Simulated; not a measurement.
# Mn2Au2Sb2, PBEsol with spin-orbit coupling: a self-consistent calculation at fixed positions

Program: an electronic-structure code (development build), plane waves with its own PAW datasets. The cell matches entry 1510238 of the Crystallography Open Database, at 0.986 times its volume per atom.

## Input

Lengths are in Å, energies in eV and positions fractional. Keys for the starting density, mixing and convergence are left out.

```yaml
crystal:
  lattice:
    - [0.0, 6.34353991, 6.34353991]
    - [3.17176995, 0.0, 3.17176995]
    - [3.17176995, 3.17176995, 0.0]
  atoms:
    - { symbol: Mn, position: [0.25, 0.5, 0.5], spin: 4.5, spin_axis: [0.70711, 0.70711, 0.0] }
    - { symbol: Mn, position: [0.75, 0.5, 0.5], spin: -4.5, spin_axis: [0.70711, 0.70711, 0.0] }
    - { symbol: Au, position: [0.125, 0.25, 0.25] }
    - { symbol: Au, position: [0.625, 0.25, 0.25] }
    - { symbol: Sb, position: [0.0, 0.0, 0.0] }
    - { symbol: Sb, position: [0.5, 0.0, 0.0] }
kpoints:
  mp_grid: { grid: [3, 5, 5], shift: [0.5, 0.0, 0.0] }
magnetization:
  noncollinear: true
  spin_orbit: true
scf:
  occupations: { method: fermi_dirac }
hamiltonian:
  pseudopotentials: { kind: paw_fr }
  xc: pbesol
basis:
  ecutwfc: 420
```

## Result

- Free energy: -46645.7825 eV per cell, -7774.2971 eV per atom (its zero depends on the PAW datasets)
- Energy extrapolated to zero smearing: -46645.7551 eV per cell
- Valence electrons: 98
- k-points at the start of the run: 38
- Spin: spinor wavefunctions
- Total spin moment of the cell: about (0.0, 0.0, 0.0) μB

Electrons near each atom are the smooth valence density's integral over a sphere (radii in Å: Mn 1.40, Au 1.40, Sb 1.40). The spheres may overlap, only waves up to 11 Å⁻¹ are summed, and the values aren't ionic charges. The spin moments are the program's own, under a smooth weight round each atom that overlaps its neighbours', so an atom can show some of a neighbour's spin and they needn't add up to the total.

| Atom | Electrons | Spin moment (x, y, z), μB |
|---|---|---|
| Mn 1 | 14.03 | 2.05, -2.25, -2.24 |
| Mn 2 | 14.03 | -2.05, 2.25, 2.24 |
| Au 3 | 18.07 | 0.03, -0.03, -0.03 |
| Au 4 | 18.07 | -0.03, 0.03, 0.03 |
| Sb 5 | 13.19 | 0.00, 0.00, 0.00 |
| Sb 6 | 13.19 | 0.00, 0.00, 0.00 |

Long-wave Fourier components of the smooth valence density, as its integral over the cell times exp(-iG·r), in electrons:

| h k l | d, Å | Re | Im |
|---|---|---|---|
| 2 0 0 | 3.662 | -2.44 | -27.1 |
| 2 1 1 | 3.662 | -2.45 | 27.1 |
| 0 0 1 | 3.662 | -2.45 | -27.1 |
| 0 1 0 | 3.662 | -2.45 | -27.1 |
| 2 1 0 | 3.172 | 15.4 | 0.01 |
| 0 1 1 | 3.172 | 15.4 | -0.01 |
| 2 0 1 | 3.172 | 15.4 | 0.01 |
| 2 0 -1 | 2.243 | 46.7 | 0.00 |
| 4 1 1 | 2.243 | 46.8 | 0.00 |
| 2 -1 0 | 2.243 | 46.7 | 0.00 |
| 0 1 -1 | 2.243 | 46.8 | 0.00 |
| 2 2 1 | 2.243 | 46.8 | 0.00 |
| 2 1 2 | 2.243 | 46.8 | 0.00 |
| 4 1 0 | 1.913 | -3.37 | 12.8 |

This state isn't known to be the ground state.
